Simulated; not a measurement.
# H2Lu, HSE06 with spin-orbit coupling: a self-consistent calculation at fixed positions

Program: an electronic-structure code (development build), plane waves with its own PAW datasets. The cell is a known structure type with other elements put in, at an estimated volume. It was generated, and needn't be a real material.

## Input

Lengths are in Å, energies in eV and positions fractional. Keys for the starting density, mixing and convergence are left out.

```yaml
crystal:
  lattice:
    - [-1.786356, 1.786356, 2.387216]
    - [1.786356, -1.786356, 2.387216]
    - [1.786356, 1.786356, -2.387216]
  atoms:
    - { symbol: H, position: [0.75, 0.25, 0.5] }
    - { symbol: H, position: [0.25, 0.75, 0.5] }
    - { symbol: Lu, position: [0.0, 0.0, 0.0] }
kpoints:
  mp_grid: { grid: [4, 4, 4], shift: [0, 0, 0] }
magnetization:
  noncollinear: true
  spin_orbit: true
scf:
  occupations: { method: cold, width: 0.0226 }
hamiltonian:
  pseudopotentials: { kind: paw_fr }
  xc: hse06
basis:
  ecutwfc: 420
```

## Result

The hybrid ran on the mesh above. Its free energy and density were then corrected to a 6×6×7 mesh, by adding the change that a PBE run showed between the two meshes.

- Free energy: -14767.5027 eV per cell, -4922.5009 eV per atom (its zero depends on the PAW datasets)
- Valence electrons: 27
- k-points at the start of the run: 13
- Spin: spinor wavefunctions, with every site's spin moment under 0.01 μB

Electrons near each atom are the smooth valence density's integral over a sphere (radii in Å: H 0.66, Lu 1.40). The spheres may overlap, only waves up to 11 Å⁻¹ are summed, and the values aren't ionic charges.

| Atom | Electrons |
|---|---|
| H 1 | 0.72 |
| H 2 | 0.72 |
| Lu 3 | 22.98 |

Long-wave Fourier components of the smooth valence density, as the integral over the cell of the density times exp(-iG·r), in electrons:

| h k l | d, Å | Re | Im |
|---|---|---|---|
| 0 1 0 | 2.861 | 16.7 | 0.00 |
| 0 1 -1 | 2.861 | 16.7 | 0.00 |
| 1 0 0 | 2.861 | 16.7 | 0.00 |
| 1 0 -1 | 2.861 | 16.7 | 0.00 |
| 0 0 1 | 2.526 | 14.1 | 0.00 |
| 1 -1 0 | 2.526 | 14.1 | 0.00 |
| 1 1 -1 | 2.387 | 13.6 | 0.00 |
| 1 -1 1 | 1.786 | 11.9 | 0.00 |
| 1 -1 -1 | 1.786 | 11.9 | 0.00 |
| 0 2 -1 | 1.735 | 11.4 | 0.00 |
| 1 1 0 | 1.735 | 11.5 | 0.00 |
| 1 1 -2 | 1.735 | 11.5 | 0.00 |
| 2 0 -1 | 1.735 | 11.4 | 0.00 |
| 0 1 1 | 1.515 | 8.72 | 0.00 |

This state isn't known to be the ground state.
